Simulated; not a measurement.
# F6CrHg, r2SCAN +U: a self-consistent calculation at fixed positions

Program: an electronic-structure code (development build), plane waves with its own PAW datasets. The cell is a slab in vacuum. It was generated, and needn't be a real material.

## Input

Lengths are in Å, energies in eV and positions fractional. Keys for the starting density, mixing and convergence are left out.

```yaml
crystal:
  lattice:
    - [5.148157, 0.0, 0.0]
    - [-2.525963, 4.308275, 0.0]
    - [0.0, 0.0, 20.96766376]
  atoms:
    - { symbol: F, position: [0.060468, 0.219113, 0.49423551] }
    - { symbol: F, position: [0.801214, 0.567198, 0.48080904] }
    - { symbol: F, position: [0.452073, 0.885042, 0.48639409] }
    - { symbol: F, position: [0.462091, 0.196762, 0.57243054] }
    - { symbol: F, position: [0.798327, 0.896722, 0.59461387] }
    - { symbol: F, position: [0.038767, 0.514093, 0.57574991] }
    - { symbol: Cr, position: [0.767254, 0.223474, 0.52677523] }
    - { symbol: Hg, position: [0.456374, 0.554829, 0.40538613] }
kpoints:
  mp_grid: { grid: [4, 4, 1], shift: [0.5, 0.0, 0.0] }
magnetization:
  spin_polarized: true
scf:
  occupations: { method: gaussian, width: 0.149 }
hamiltonian:
  pseudopotentials: { kind: paw }
  xc: r2scan
  hubbard:
    projectors: all-electron-ortho-atomic
    sites: [{ species: Cr, l: d, u_eff: 3.01 }]
efield:
  axis: 3
  dipole_correction: true
  amplitude: 0.069
basis:
  ecutwfc: 500
```

## Result

- Free energy: -22062.1381 eV per cell, -2757.7673 eV per atom (its zero depends on the PAW datasets)
- Energy extrapolated to zero smearing: -22062.1126 eV per cell
- Valence electrons: 76
- k-points at the start of the run: 8
- Spin: collinear
- Total spin moment of the cell: about 0.0 μB

Electrons near each atom are the smooth valence density's integral over a sphere (radii in Å: F 0.96, Cr 1.40, Hg 1.40). The spheres may overlap, only waves up to 11 Å⁻¹ are summed, and the values aren't ionic charges. The spin moments are the program's own, from other spheres that don't overlap.

| Atom | Electrons | Spin moment, μB |
|---|---|---|
| F 1 | 6.79 | -0.04 |
| F 2 | 6.69 | -0.09 |
| F 3 | 6.72 | -0.07 |
| F 4 | 6.67 | -0.13 |
| F 5 | 6.38 | -0.70 |
| F 6 | 6.69 | -0.10 |
| Cr 7 | 15.37 | 1.48 |
| Hg 8 | 18.32 | -0.15 |

Eigenvalues of the Hubbard occupation matrices (spin up; spin down):

- Cr 7 3d: 0.29 0.33 0.40 0.89 0.94; 0.12 0.15 0.20 0.24 0.32

Long-wave Fourier components of the smooth valence density, as its integral over the cell times exp(-iG·r), in electrons:

| h k l | d, Å | Re | Im |
|---|---|---|---|
| 0 0 1 | 20.968 | -69.0 | -0.17 |
| 0 0 2 | 10.484 | 50.7 | -0.88 |
| 0 0 3 | 6.989 | -27.5 | 3.39 |
| 0 0 4 | 5.242 | 6.94 | -6.37 |
| 1 0 0 | 4.441 | -10.4 | 11.2 |
| 1 -1 0 | 4.398 | -1.15 | 11.9 |
| 1 0 1 | 4.345 | 2.42 | -1.12 |
| 1 0 -1 | 4.345 | 13.7 | -20.8 |
| 0 1 0 | 4.308 | -12.0 | -6.43 |
| 1 -1 1 | 4.304 | 7.88 | -19.0 |
| 1 -1 -1 | 4.304 | -1.24 | -1.28 |
| 0 1 1 | 4.220 | 15.2 | 16.7 |
| 0 1 -1 | 4.220 | 4.36 | -2.19 |
| 0 0 5 | 4.194 | 5.59 | 8.24 |

This state isn't known to be the ground state.
